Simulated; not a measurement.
# Sn3Lu3Pd6, r2SCAN: a self-consistent calculation at fixed positions

Program: an electronic-structure code (development build), plane waves with its own PAW datasets. The cell is a slab in vacuum. It was generated, and needn't be a real material.

## Input

Lengths are in Å, energies in eV and positions fractional. Keys for the starting density, mixing and convergence are left out.

```yaml
crystal:
  lattice:
    - [4.766471, 0.0, 0.0]
    - [2.41145, 4.120728, 0.0]
    - [0.0, 0.0, 27.28744379]
  atoms:
    - { symbol: Sn, position: [0.654742, 0.602709, 0.34063881] }
    - { symbol: Sn, position: [0.937685, 0.950653, 0.48203912] }
    - { symbol: Sn, position: [0.297955, 0.341582, 0.63236848] }
    - { symbol: Lu, position: [0.25095, 0.293311, 0.40922585] }
    - { symbol: Lu, position: [0.662936, 0.629112, 0.54521717] }
    - { symbol: Lu, position: [0.019398, 0.913803, 0.68850142] }
    - { symbol: Pd, position: [0.315486, 0.315808, 0.31149858] }
    - { symbol: Pd, position: [0.627419, 0.603567, 0.44322388] }
    - { symbol: Pd, position: [0.985786, 0.960821, 0.5938508] }
    - { symbol: Pd, position: [0.941675, 0.979563, 0.37489793] }
    - { symbol: Pd, position: [0.341235, 0.260805, 0.51977023] }
    - { symbol: Pd, position: [0.616472, 0.604998, 0.65778806] }
kpoints:
  mp_grid: { grid: [5, 5, 1], shift: [0.0, 0.5, 0.0] }
magnetization:
  spin_polarized: false
scf:
  occupations: { method: gaussian, width: 0.0203 }
  lower_state_search: "off"
hamiltonian:
  pseudopotentials: { kind: paw }
  xc: r2scan
efield:
  axis: 3
  dipole_correction: true
basis:
  ecutwfc: 500
```

## Result

- Free energy: -104267.2434 eV per cell, -8688.9370 eV per atom (its zero depends on the PAW datasets)
- Energy extrapolated to zero smearing: -104267.2420 eV per cell
- Valence electrons: 225
- k-points at the start of the run: 13
- Spin: not polarised

Electrons near each atom are the smooth valence density's integral over a sphere (radii in Å: Sn 1.40, Lu 1.40, Pd 1.40). The spheres may overlap, only waves up to 11 Å⁻¹ are summed, and the values aren't ionic charges.

| Atom | Electrons |
|---|---|
| Sn 1 | 12.25 |
| Sn 2 | 12.31 |
| Sn 3 | 12.39 |
| Lu 4 | 22.97 |
| Lu 5 | 22.91 |
| Lu 6 | 22.94 |
| Pd 7 | 17.18 |
| Pd 8 | 17.41 |
| Pd 9 | 17.36 |
| Pd 10 | 17.30 |
| Pd 11 | 17.39 |
| Pd 12 | 17.45 |

Long-wave Fourier components of the smooth valence density, as its integral over the cell times exp(-iG·r), in electrons:

| h k l | d, Å | Re | Im |
|---|---|---|---|
| 0 0 1 | 27.287 | -163 | 5.21 |
| 0 0 2 | 13.644 | 37.0 | -1.52 |
| 0 0 3 | 9.096 | 44.4 | -7.70 |
| 0 0 4 | 6.822 | -36.0 | 10.2 |
| 0 0 5 | 5.457 | -11.3 | 0.75 |
| 0 0 6 | 4.548 | 26.7 | -18.2 |
| 1 1 0 | 4.138 | 3.63 | 0.76 |
| 0 1 0 | 4.121 | -7.46 | 1.61 |
| 1 0 0 | 4.114 | 3.39 | -1.65 |
| 1 1 1 | 4.091 | 8.03 | 32.2 |
| 1 1 -1 | 4.091 | -1.61 | -23.6 |
| 0 1 1 | 4.074 | -19.0 | 13.4 |
| 0 1 -1 | 4.074 | 35.3 | -13.9 |
| 1 0 1 | 4.068 | -8.53 | 11.0 |

This state isn't known to be the ground state.
